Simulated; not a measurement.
# YSe, PBE: a self-consistent calculation at fixed positions

Program: an electronic-structure code (development build), plane waves with its own PAW datasets. The cell is a known structure type with other elements put in, at an estimated volume. It was generated, and needn't be a real material.

## Input

Lengths are in Å, energies in eV and positions fractional. Keys for the starting density, mixing and convergence are left out.

```yaml
crystal:
  lattice:
    - [0.0, 2.960691, 2.960691]
    - [2.960691, 0.0, 2.960691]
    - [2.960691, 2.960691, 0.0]
  atoms:
    - { symbol: "Y", position: [0.5, 0.5, 0.5] }
    - { symbol: Se, position: [0.0, 0.0, 0.0] }
kpoints:
  mp_grid: { grid: [5, 5, 5], shift: [0.0, 0.0, 0.0] }
magnetization:
  spin_polarized: false
scf:
  occupations: { method: gaussian, width: 0.1092 }
  lower_state_search: "off"
hamiltonian:
  pseudopotentials: { kind: paw }
  xc: pbe
basis:
  ecutwfc: 420
```

## Result

- Free energy: -9321.2578 eV per cell, -4660.6289 eV per atom (its zero depends on the PAW datasets)
- Energy extrapolated to zero smearing: -9321.2511 eV per cell
- Valence electrons: 27
- k-points at the start of the run: 10
- Spin: not polarised

Electrons near each atom are the smooth valence density's integral over a sphere (radii in Å: Y 1.40, Se 1.40). The spheres may overlap, only waves up to 11 Å⁻¹ are summed, and the values aren't ionic charges.

| Atom | Electrons |
|---|---|
| Y 1 | 8.79 |
| Se 2 | 15.18 |

Long-wave Fourier components of the smooth valence density, as its integral over the cell times exp(-iG·r), in electrons:

| h k l | d, Å | Re | Im |
|---|---|---|---|
| 0 0 1 | 3.419 | 5.81 | 0.00 |
| 0 1 0 | 3.419 | 5.81 | 0.00 |
| 1 0 0 | 3.419 | 5.81 | 0.00 |
| 1 1 1 | 3.419 | 5.81 | 0.00 |
| 0 1 1 | 2.961 | 15.9 | 0.00 |
| 1 0 1 | 2.961 | 15.9 | 0.00 |
| 1 1 0 | 2.961 | 15.9 | 0.00 |
| 0 1 -1 | 2.094 | 11.2 | 0.00 |
| 1 0 -1 | 2.094 | 11.2 | 0.00 |
| 1 1 2 | 2.094 | 11.2 | 0.00 |
| 1 2 1 | 2.094 | 11.2 | 0.00 |
| 1 -1 0 | 2.094 | 11.2 | 0.00 |
| 2 1 1 | 2.094 | 11.2 | 0.00 |
| 0 1 2 | 1.785 | 4.64 | 0.00 |

This state isn't known to be the ground state.
